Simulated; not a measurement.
# C2H4Cl2F2Ge2Te2Zr2, r2SCAN: a self-consistent calculation at fixed positions

Program: an electronic-structure code (development build), plane waves with its own PAW datasets. The cell is a stack of two films. It was generated, and needn't be a real material.

## Input

Lengths are in Å, energies in eV and positions fractional. Keys for the starting density, mixing and convergence are left out.

```yaml
crystal:
  lattice:
    - [4.098212, 0.014897, 0.000606]
    - [0.028566, 7.783562, -0.003958]
    - [0.001393, -0.004746, 9.374907]
  atoms:
    - { symbol: C, position: [0.068892, 0.491496, 0.167153] }
    - { symbol: C, position: [0.56133, 0.94623, 0.304423] }
    - { symbol: H, position: [0.821006, 0.527199, 0.137754] }
    - { symbol: H, position: [0.334403, 0.915927, 0.332925] }
    - { symbol: H, position: [0.10993, 0.475233, 0.271703] }
    - { symbol: H, position: [0.603635, 0.976799, 0.203896] }
    - { symbol: Cl, position: [0.216337, 0.281582, 0.078189] }
    - { symbol: Cl, position: [0.707102, 0.163332, 0.39642] }
    - { symbol: F, position: [0.263659, 0.649302, 0.125491] }
    - { symbol: F, position: [0.767679, 0.783403, 0.347193] }
    - { symbol: Ge, position: [0.533659, 0.237964, 0.611657] }
    - { symbol: Ge, position: [0.028498, 0.239653, 0.8369] }
    - { symbol: Te, position: [0.038716, 0.867582, 0.612048] }
    - { symbol: Te, position: [0.542369, 0.614723, 0.840605] }
    - { symbol: Zr, position: [0.038014, 0.488832, 0.611118] }
    - { symbol: Zr, position: [0.534889, 0.980842, 0.840833] }
kpoints:
  mp_grid: { grid: [5, 3, 2], shift: [0.5, 0.5, 0.0] }
magnetization:
  spin_polarized: false
scf:
  occupations: { method: fermi_dirac }
  lower_state_search: "off"
hamiltonian:
  pseudopotentials: { kind: paw }
  xc: r2scan
basis:
  ecutwfc: 500
```

## Result

- Free energy: -35335.2825 eV per cell, -2208.4552 eV per atom (its zero depends on the PAW datasets)
- Energy extrapolated to zero smearing: -35335.1860 eV per cell
- Valence electrons: 124
- k-points at the start of the run: 16
- Spin: not polarised

Electrons near each atom are the smooth valence density's integral over a sphere (radii in Å: C 1.06, H 0.66, Cl 1.28, F 0.96, Ge 1.40, Te 1.40, Zr 1.40). The spheres may overlap, only waves up to 11 Å⁻¹ are summed, and the values aren't ionic charges.

| Atom | Electrons |
|---|---|
| C 1 | 4.31 |
| C 2 | 4.32 |
| H 3 | 0.87 |
| H 4 | 1.00 |
| H 5 | 1.00 |
| H 6 | 1.02 |
| Cl 7 | 6.28 |
| Cl 8 | 6.31 |
| F 9 | 6.71 |
| F 10 | 6.69 |
| Ge 11 | 13.05 |
| Ge 12 | 12.89 |
| Te 13 | 14.15 |
| Te 14 | 14.16 |
| Zr 15 | 9.83 |
| Zr 16 | 9.85 |

Long-wave Fourier components of the smooth valence density, as its integral over the cell times exp(-iG·r), in electrons:

| h k l | d, Å | Re | Im |
|---|---|---|---|
| 0 0 1 | 9.375 | -6.78 | 31.3 |
| 0 1 0 | 7.783 | -0.23 | -3.02 |
| 0 1 -1 | 5.992 | -19.6 | -0.96 |
| 0 1 1 | 5.986 | -2.10 | 0.53 |
| 0 0 2 | 4.688 | -13.1 | -3.61 |
| 1 0 0 | 4.098 | -0.16 | 0.28 |
| 0 1 -2 | 4.017 | 1.52 | -17.1 |
| 0 1 2 | 4.014 | -3.29 | 5.86 |
| 0 2 0 | 3.892 | -13.2 | -2.94 |
| 1 0 1 | 3.755 | -6.12 | -12.4 |
| 1 0 -1 | 3.755 | -6.73 | -10.8 |
| 1 1 0 | 3.637 | -7.21 | 7.18 |
| 1 -1 0 | 3.615 | -3.65 | 9.94 |
| 0 2 -1 | 3.596 | 2.07 | -12.8 |

This state isn't known to be the ground state.
